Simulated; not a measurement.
# F12Ag2Pd2, PBE +U: a self-consistent calculation at fixed positions

Program: an electronic-structure code (development build), plane waves with its own PAW datasets. The cell is a slab in vacuum. It was generated, and needn't be a real material.

## Input

Lengths are in Å, energies in eV and positions fractional. Keys for the starting density, mixing and convergence are left out.

```yaml
crystal:
  lattice:
    - [5.115392, 0.0, 0.0]
    - [2.270858, 9.803513, 0.0]
    - [0.0, 0.0, 20.19086717]
  atoms:
    - { symbol: F, position: [0.849706, 0.128408, 0.4491343], spin: 0.0 }
    - { symbol: F, position: [0.811649, 0.855652, 0.49585297], spin: 0.0 }
    - { symbol: F, position: [0.048623, 0.32253, 0.57901759], spin: 0.0 }
    - { symbol: F, position: [0.133087, 0.594677, 0.55568256], spin: 0.0 }
    - { symbol: Ag, position: [0.318652, 0.483951, 0.4770129], spin: 0.0 }
    - { symbol: F, position: [0.625153, 0.305318, 0.53036888], spin: 0.0 }
    - { symbol: F, position: [0.1148, 0.622095, 0.42098241], spin: 0.0 }
    - { symbol: Ag, position: [0.620079, 0.923792, 0.57119336], spin: 0.0 }
    - { symbol: F, position: [0.085706, 0.333624, 0.44271752], spin: 0.0 }
    - { symbol: F, position: [0.660257, 0.589642, 0.48322215], spin: 0.0 }
    - { symbol: F, position: [0.907286, 0.065765, 0.56373897], spin: 0.0 }
    - { symbol: F, position: [0.345548, 0.823473, 0.57692318], spin: 0.0 }
    - { symbol: F, position: [0.345932, 0.116761, 0.50295326], spin: 0.0 }
    - { symbol: F, position: [0.364131, 0.843704, 0.42163238], spin: 0.0 }
    - { symbol: Pd, position: [0.914776, 0.205329, 0.5118062], spin: 1.0 }
    - { symbol: Pd, position: [0.733991, 0.740704, 0.42304463], spin: 1.0 }
kpoints:
  mp_grid: { grid: [4, 2, 1], shift: [0.0, 0.0, 0.0] }
magnetization:
  spin_polarized: true
scf:
  occupations: { method: fermi_dirac }
hamiltonian:
  pseudopotentials: { kind: paw }
  xc: pbe
  hubbard:
    projectors: all-electron-ortho-atomic
    sites: [{ species: Pd, l: d, u_eff: 0.83 }]
efield:
  axis: 3
  dipole_correction: true
basis:
  ecutwfc: 420
```

## Result

- Free energy: -38801.7818 eV per cell, -2425.1114 eV per atom (its zero depends on the PAW datasets)
- Energy extrapolated to zero smearing: -38801.6282 eV per cell
- Valence electrons: 158
- k-points at the start of the run: 6
- Spin: collinear
- Total spin moment of the cell: about 1.8 μB

Electrons near each atom are the smooth valence density's integral over a sphere (radii in Å: F 0.96, Ag 1.40, Pd 1.40). The spheres may overlap, only waves up to 11 Å⁻¹ are summed, and the values aren't ionic charges. The spin moments are the program's own, from other spheres that don't overlap.

| Atom | Electrons | Spin moment, μB |
|---|---|---|
| F 1 | 7.03 | 0.07 |
| F 2 | 6.74 | 0.01 |
| F 3 | 6.59 | 0.12 |
| F 4 | 6.52 | 0.42 |
| Ag 5 | 18.00 | 0.45 |
| F 6 | 6.89 | 0.05 |
| F 7 | 6.70 | 0.11 |
| Ag 8 | 18.20 | -0.29 |
| F 9 | 6.59 | 0.06 |
| F 10 | 6.60 | 0.18 |
| F 11 | 6.76 | -0.01 |
| F 12 | 6.60 | -0.21 |
| F 13 | 6.58 | 0.02 |
| F 14 | 6.60 | 0.01 |
| Pd 15 | 19.90 | 0.12 |
| Pd 16 | 17.20 | 0.43 |

Long-wave Fourier components of the smooth valence density, as its integral over the cell times exp(-iG·r), in electrons:

| h k l | d, Å | Re | Im |
|---|---|---|---|
| 0 0 1 | 20.191 | -147 | -0.51 |
| 0 0 2 | 10.095 | 118 | 0.82 |
| 0 1 0 | 9.803 | 3.64 | 5.78 |
| 0 1 1 | 8.819 | 5.64 | 8.26 |
| 0 1 -1 | 8.819 | -10.5 | -13.5 |
| 0 1 2 | 7.033 | -14.6 | -25.3 |
| 0 1 -2 | 7.033 | 13.1 | 13.8 |
| 0 0 3 | 6.730 | -77.6 | -0.87 |
| 0 1 3 | 5.549 | 20.8 | 40.8 |
| 0 1 -3 | 5.549 | -10.8 | -7.82 |
| 0 0 4 | 5.048 | 35.7 | 0.82 |
| 1 0 0 | 4.983 | 5.89 | 13.1 |
| 1 1 0 | 4.913 | -11.8 | 2.06 |
| 0 2 0 | 4.902 | -12.3 | 2.90 |

This state isn't known to be the ground state.
